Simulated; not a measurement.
# KGa2P2, HSE06 with spin-orbit coupling: a self-consistent calculation at fixed positions

Program: an electronic-structure code (development build), plane waves with its own PAW datasets. The cell is a known structure type with other elements put in, then strained and with its atoms displaced. It was generated, and needn't be a real material.

## Input

Lengths are in Å, energies in eV and positions fractional. Keys for the starting density, mixing and convergence are left out.

```yaml
crystal:
  lattice:
    - [0.030144, 3.786727, 0.156832]
    - [4.065378, 0.030144, 0.007472]
    - [2.03527, 1.646255, -6.954659]
  atoms:
    - { symbol: K, position: [0.0311, 0.99538, 0.021352] }
    - { symbol: Ga, position: [0.744725, 0.25156, 0.501139] }
    - { symbol: Ga, position: [0.304862, 0.744415, 0.488765] }
    - { symbol: P, position: [0.343229, 0.367952, 0.266282] }
    - { symbol: P, position: [0.671149, 0.626795, 0.690291] }
kpoints:
  mp_grid: { grid: [3, 3, 2], shift: [0, 0, 0] }
magnetization:
  noncollinear: true
  spin_orbit: true
scf:
  occupations: { method: fermi_dirac }
hamiltonian:
  pseudopotentials: { kind: paw_fr }
  xc: hse06
basis:
  ecutwfc: 420
```

## Result

The hybrid ran on the mesh above. Its free energy and density were then corrected to a 5×5×3 mesh, by adding the change that a PBE run showed between the two meshes.

- Free energy: -10617.1032 eV per cell, -2123.4206 eV per atom (its zero depends on the PAW datasets)
- Valence electrons: 45
- k-points at the start of the run: 10
- Spin: spinor wavefunctions, with every site's spin moment under 0.01 μB

Electrons near each atom are the smooth valence density's integral over a sphere (radii in Å: K 1.40, Ga 1.40, P 1.39). The spheres may overlap, only waves up to 11 Å⁻¹ are summed, and the values aren't ionic charges.

| Atom | Electrons |
|---|---|
| K 1 | 7.85 |
| Ga 2 | 12.30 |
| Ga 3 | 12.35 |
| P 4 | 4.53 |
| P 5 | 4.72 |

Long-wave Fourier components of the smooth valence density, as its integral over the cell times exp(-iG·r), in electrons:

| h k l | d, Å | Re | Im |
|---|---|---|---|
| 0 0 1 | 7.020 | -18.1 | -2.10 |
| 0 1 0 | 3.907 | 1.77 | 0.09 |
| 0 1 1 | 3.902 | 4.29 | -1.05 |
| 1 0 0 | 3.722 | -0.65 | -0.43 |
| 1 0 1 | 3.578 | 4.84 | -2.61 |
| 0 0 2 | 3.510 | 20.8 | -1.47 |
| 0 1 -1 | 3.073 | 8.00 | 0.45 |
| 0 1 2 | 3.065 | 6.54 | -0.34 |
| 1 0 -1 | 3.059 | 12.8 | -1.74 |
| 1 0 2 | 2.833 | 4.98 | -1.31 |
| 1 1 1 | 2.788 | -9.71 | 0.87 |
| 1 -1 0 | 2.747 | -9.34 | 1.63 |
| 1 1 0 | 2.646 | 20.2 | -3.12 |
| 1 -1 -1 | 2.607 | 19.2 | -3.44 |

This state isn't known to be the ground state.
